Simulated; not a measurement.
# BaMg2Li2Sb2, PBE: a self-consistent calculation at fixed positions

Program: an electronic-structure code (development build), plane waves with its own PAW datasets. The cell is a known structure type with other elements put in, then strained and with its atoms displaced. It was generated, and needn't be a real material.

## Input

Lengths are in Å, energies in eV and positions fractional. Keys for the starting density, mixing and convergence are left out.

```yaml
crystal:
  lattice:
    - [4.635127, -0.14772, -0.061776]
    - [-2.445493, 4.347216, -0.014016]
    - [-0.031553, -2.946968, 9.118034]
  atoms:
    - { symbol: Ba, position: [0.954953, 0.967326, 0.967926] }
    - { symbol: Mg, position: [0.806494, 0.678574, 0.629618] }
    - { symbol: Mg, position: [0.145491, 0.286756, 0.402897] }
    - { symbol: Li, position: [0.434989, 0.872896, 0.269469] }
    - { symbol: Li, position: [0.567923, 0.166694, 0.731753] }
    - { symbol: Sb, position: [0.71652, 0.465032, 0.249097] }
    - { symbol: Sb, position: [0.210591, 0.423818, 0.724311] }
kpoints:
  mp_grid: { grid: [5, 5, 2], shift: [0.0, 0.5, 0.0] }
magnetization:
  spin_polarized: false
scf:
  occupations: { method: fermi_dirac }
  lower_state_search: "off"
hamiltonian:
  pseudopotentials: { kind: paw }
  xc: pbe
basis:
  ecutwfc: 420
```

## Result

- Free energy: -23178.1571 eV per cell, -3311.1653 eV per atom (its zero depends on the PAW datasets)
- Energy extrapolated to zero smearing: -23178.0992 eV per cell
- Valence electrons: 66
- k-points at the start of the run: 26
- Spin: not polarised

Electrons near each atom are the smooth valence density's integral over a sphere (radii in Å: Ba 1.40, Mg 1.40, Li 1.40, Sb 1.40). The spheres may overlap, only waves up to 11 Å⁻¹ are summed, and the values aren't ionic charges.

| Atom | Electrons |
|---|---|
| Ba 1 | 7.42 |
| Mg 2 | 9.00 |
| Mg 3 | 8.84 |
| Li 4 | 2.72 |
| Li 5 | 2.89 |
| Sb 6 | 13.16 |
| Sb 7 | 13.29 |

Long-wave Fourier components of the smooth valence density, as its integral over the cell times exp(-iG·r), in electrons:

| h k l | d, Å | Re | Im |
|---|---|---|---|
| 0 0 1 | 9.084 | -8.55 | 3.03 |
| 0 0 2 | 4.542 | -19.4 | -1.93 |
| 0 1 -1 | 4.230 | 14.3 | 3.09 |
| 1 -1 0 | 4.138 | 14.7 | 0.06 |
| 0 1 0 | 4.045 | -18.0 | -7.32 |
| 1 -1 1 | 3.979 | -14.5 | 2.54 |
| 1 0 0 | 3.906 | 8.84 | 2.70 |
| 1 0 -1 | 3.843 | -10.8 | -1.89 |
| 0 1 -2 | 3.653 | 8.98 | -1.63 |
| 1 -1 -1 | 3.583 | 7.68 | -7.01 |
| 1 0 1 | 3.378 | 7.09 | 7.28 |
| 0 1 1 | 3.323 | 4.72 | 2.85 |
| 1 -1 2 | 3.295 | -2.11 | 3.73 |
| 1 0 -2 | 3.260 | -1.34 | -4.35 |

This state isn't known to be the ground state.
